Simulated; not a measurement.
# O8P2H4Rb2, LDA: a self-consistent calculation at fixed positions

Program: an electronic-structure code (development build), plane waves with its own PAW datasets. The cell is strained, with displaced atoms. It was generated, and needn't be a real material.

## Input

Lengths are in Å, energies in eV and positions fractional. Keys for the starting density, mixing and convergence are left out.

```yaml
crystal:
  lattice:
    - [-0.015891, 5.343368, 3.639562]
    - [0.062318, -5.356821, 3.659387]
    - [5.356556, -0.032847, -3.614856]
  atoms:
    - { symbol: O, position: [0.251379, 0.013166, 0.038213] }
    - { symbol: O, position: [0.983619, 0.220544, 0.950759] }
    - { symbol: O, position: [0.973051, 0.248331, 0.434124] }
    - { symbol: O, position: [0.794388, 0.52733, 0.562117] }
    - { symbol: P, position: [0.993551, 0.990292, 0.994327] }
    - { symbol: P, position: [0.755234, 0.233601, 0.495723] }
    - { symbol: H, position: [0.282474, 0.912295, 0.894586] }
    - { symbol: H, position: [0.994035, 0.358014, 0.069194] }
    - { symbol: H, position: [0.121681, 0.273346, 0.59684] }
    - { symbol: H, position: [0.64336, 0.510411, 0.405973] }
    - { symbol: Rb, position: [0.533674, 0.522775, 0.007008] }
    - { symbol: Rb, position: [0.266273, 0.760864, 0.514942] }
    - { symbol: O, position: [0.97202, 0.035468, 0.218426] }
    - { symbol: O, position: [0.793134, 0.767077, 0.760937] }
    - { symbol: O, position: [0.478339, 0.037322, 0.261283] }
    - { symbol: O, position: [0.791309, 0.211288, 0.750423] }
kpoints:
  mp_grid: { grid: [4, 4, 4], shift: [0.5, 0.5, 0.0] }
magnetization:
  spin_polarized: false
scf:
  occupations: { method: gaussian, width: 0.0128 }
  lower_state_search: "off"
hamiltonian:
  pseudopotentials: { kind: paw }
  xc: lda
basis:
  ecutwfc: 420
```

## Result

- Free energy: -12283.9271 eV per cell, -767.7454 eV per atom (its zero depends on the PAW datasets)
- Energy extrapolated to zero smearing: -12283.9271 eV per cell
- Valence electrons: 80
- k-points at the start of the run: 32
- Spin: not polarised

Electrons near each atom are the smooth valence density's integral over a sphere (radii in Å: O 0.95, P 1.39, H 0.66, Rb 1.40). The spheres may overlap, only waves up to 11 Å⁻¹ are summed, and the values aren't ionic charges.

| Atom | Electrons |
|---|---|
| O 1 | 6.03 |
| O 2 | 6.17 |
| O 3 | 5.99 |
| O 4 | 5.83 |
| P 5 | 10.49 |
| P 6 | 8.23 |
| H 7 | 0.79 |
| H 8 | 1.10 |
| H 9 | 0.78 |
| H 10 | 0.77 |
| Rb 11 | 7.45 |
| Rb 12 | 7.46 |
| O 13 | 6.03 |
| O 14 | 6.01 |
| O 15 | 5.82 |
| O 16 | 5.91 |

Long-wave Fourier components of the smooth valence density, as its integral over the cell times exp(-iG·r), in electrons:

| h k l | d, Å | Re | Im |
|---|---|---|---|
| 0 0 1 | 5.379 | 1.45 | 0.82 |
| 1 -1 0 | 5.350 | 0.01 | 1.99 |
| 0 1 0 | 5.309 | 10.8 | -8.97 |
| 1 0 0 | 5.258 | 12.0 | 9.89 |
| 1 0 -1 | 5.248 | 10.1 | -9.30 |
| 0 1 -1 | 5.224 | 13.1 | 7.63 |
| 1 -1 -1 | 3.821 | 18.3 | -0.56 |
| 1 -1 1 | 3.766 | 17.4 | -0.26 |
| 1 1 -1 | 3.649 | 4.26 | -1.36 |
| 0 1 1 | 3.109 | 3.82 | -11.5 |
| 1 -2 0 | 3.091 | -16.0 | -5.14 |
| 1 0 1 | 3.084 | -11.5 | -2.25 |
| 1 0 -2 | 3.078 | 3.96 | -12.7 |
| 2 -1 -1 | 3.073 | -14.4 | 6.39 |

This state isn't known to be the ground state.
